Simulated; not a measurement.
# Al2V4O8, PBE: a self-consistent calculation at fixed positions

Program: an electronic-structure code (development build), plane waves with its own PAW datasets. The cell matches entry 9012337 of the Crystallography Open Database, at 1.015 times its volume per atom.

## Input

Lengths are in Å, energies in eV and positions fractional. Keys for the starting density, mixing and convergence are left out.

```yaml
crystal:
  lattice:
    - [0.0, 4.11592, 4.11592]
    - [4.11592, 0.0, 4.11592]
    - [4.11592, 4.11592, 0.0]
  atoms:
    - { symbol: Al, position: [0.0, 0.0, 0.0] }
    - { symbol: Al, position: [0.25, 0.25, 0.25] }
    - { symbol: V, position: [0.625, 0.625, 0.625] }
    - { symbol: V, position: [0.125, 0.625, 0.625] }
    - { symbol: V, position: [0.625, 0.625, 0.125] }
    - { symbol: V, position: [0.625, 0.125, 0.625] }
    - { symbol: O, position: [0.376, 0.376, 0.376] }
    - { symbol: O, position: [0.378, 0.874, 0.874] }
    - { symbol: O, position: [0.376, 0.376, 0.872] }
    - { symbol: O, position: [0.874, 0.378, 0.874] }
    - { symbol: O, position: [0.872, 0.376, 0.376] }
    - { symbol: O, position: [0.874, 0.874, 0.874] }
    - { symbol: O, position: [0.376, 0.872, 0.376] }
    - { symbol: O, position: [0.874, 0.874, 0.378] }
kpoints:
  mp_grid: { grid: [4, 4, 4], shift: [0.0, 0.0, 0.0] }
magnetization:
  spin_polarized: false
scf:
  occupations: { method: fermi_dirac, width: 0.0451 }
  lower_state_search: "off"
hamiltonian:
  pseudopotentials: { kind: paw }
  xc: pbe
basis:
  ecutwfc: 420
```

## Result

- Free energy: -17276.5298 eV per cell, -1234.0378 eV per atom (its zero depends on the PAW datasets)
- Energy extrapolated to zero smearing: -17276.4869 eV per cell
- Valence electrons: 106
- k-points at the start of the run: 8
- Spin: not polarised

Electrons near each atom are the smooth valence density's integral over a sphere (radii in Å: Al 1.40, V 1.40, O 0.95). The spheres may overlap, only waves up to 11 Å⁻¹ are summed, and the values aren't ionic charges.

| Atom | Electrons |
|---|---|
| Al 1 | 3.99 |
| Al 2 | 3.99 |
| V 3 | 12.79 |
| V 4 | 12.79 |
| V 5 | 12.79 |
| V 6 | 12.79 |
| O 7 | 5.81 |
| O 8 | 5.81 |
| O 9 | 5.81 |
| O 10 | 5.81 |
| O 11 | 5.81 |
| O 12 | 5.81 |
| O 13 | 5.81 |
| O 14 | 5.81 |

Long-wave Fourier components of the smooth valence density, as its integral over the cell times exp(-iG·r), in electrons:

| h k l | d, Å | Re | Im |
|---|---|---|---|
| 0 0 1 | 4.753 | -13.8 | 13.8 |
| 0 1 0 | 4.753 | -13.8 | 13.8 |
| 1 0 0 | 4.753 | -13.8 | 13.8 |
| 1 1 1 | 4.753 | -13.8 | -13.8 |
| 0 1 -1 | 2.910 | 0.76 | 0.00 |
| 1 0 -1 | 2.910 | 0.76 | 0.00 |
| 1 1 2 | 2.910 | 0.76 | 0.00 |
| 1 2 1 | 2.910 | 0.76 | 0.00 |
| 1 -1 0 | 2.910 | 0.76 | 0.00 |
| 2 1 1 | 2.910 | 0.76 | 0.00 |
| 0 1 2 | 2.482 | 10.3 | 10.3 |
| 0 2 1 | 2.482 | 10.3 | 10.3 |
| 1 0 2 | 2.482 | 10.3 | 10.3 |
| 1 1 -1 | 2.482 | 10.3 | -10.3 |

This state isn't known to be the ground state.
